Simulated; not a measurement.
# CH3Br, a composed functional: a self-consistent calculation at fixed positions

Program: an electronic-structure code (development build), plane waves with its own PAW datasets. The system is an isolated atom, molecule or cluster in a periodic box.

## Input

Lengths are in Å, energies in eV and positions fractional. Keys for the starting density, mixing and convergence are left out.

```yaml
crystal:
  lattice:
    - [13.367101, 0.0, 0.0]
    - [0.0, 12.635348, 0.0]
    - [0.0, 0.0, 13.270343]
  atoms:
    - { symbol: C, position: [0.479544182, 0.515420889, 0.514861243] }
    - { symbol: H, position: [0.464606932, 0.437197934, 0.522376052] }
    - { symbol: H, position: [0.413264474, 0.562802066, 0.497024826] }
    - { symbol: H, position: [0.506179059, 0.541928709, 0.583722281] }
    - { symbol: Br, position: [0.586735526, 0.543618044, 0.416277719] }
kpoints:
  mp_grid: { grid: [1, 1, 1], shift: [0.0, 0.0, 0.0] }
magnetization:
  spin_polarized: false
scf:
  occupations: { method: fixed }
  lower_state_search: "off"
hamiltonian:
  pseudopotentials: { kind: paw }
  xc: { exchange: r2scan, correlation: pbe }
basis:
  ecutwfc: 500
```

## Result

- Free energy: -3092.9452 eV per cell, -618.5890 eV per atom (its zero depends on the PAW datasets)
- Valence electrons: 14
- k-points at the start of the run: 1
- Spin: not polarised

Electrons near each atom are the smooth valence density's integral over a sphere (radii in Å: C 1.06, H 0.66, Br 1.40). The spheres may overlap, only waves up to 11 Å⁻¹ are summed, and the values aren't ionic charges.

| Atom | Electrons |
|---|---|
| C 1 | 4.53 |
| H 2 | 0.98 |
| H 3 | 0.87 |
| H 4 | 0.96 |
| Br 5 | 6.18 |

Long-wave Fourier components of the smooth valence density, as its integral over the cell times exp(-iG·r), in electrons:

| h k l | d, Å | Re | Im |
|---|---|---|---|
| 1 0 0 | 13.367 | -12.3 | 2.40 |
| 0 0 1 | 13.270 | -12.4 | -2.50 |
| 0 1 0 | 12.635 | -13.0 | 2.45 |
| 1 0 1 | 9.418 | 12.7 | 0.09 |
| 1 0 -1 | 9.418 | 9.27 | -3.75 |
| 1 1 0 | 9.182 | 10.7 | -4.24 |
| 1 -1 0 | 9.182 | 12.2 | -0.10 |
| 0 1 1 | 9.151 | 12.3 | 0.15 |
| 0 1 -1 | 9.151 | 10.8 | -4.34 |
| 1 1 1 | 7.551 | -11.8 | 2.10 |
| 1 1 -1 | 7.551 | -7.43 | 4.71 |
| 1 -1 1 | 7.551 | -11.8 | -2.24 |
| 1 -1 -1 | 7.551 | -9.90 | 2.00 |
| 2 0 0 | 6.684 | 8.30 | -3.29 |

This state isn't known to be the ground state.
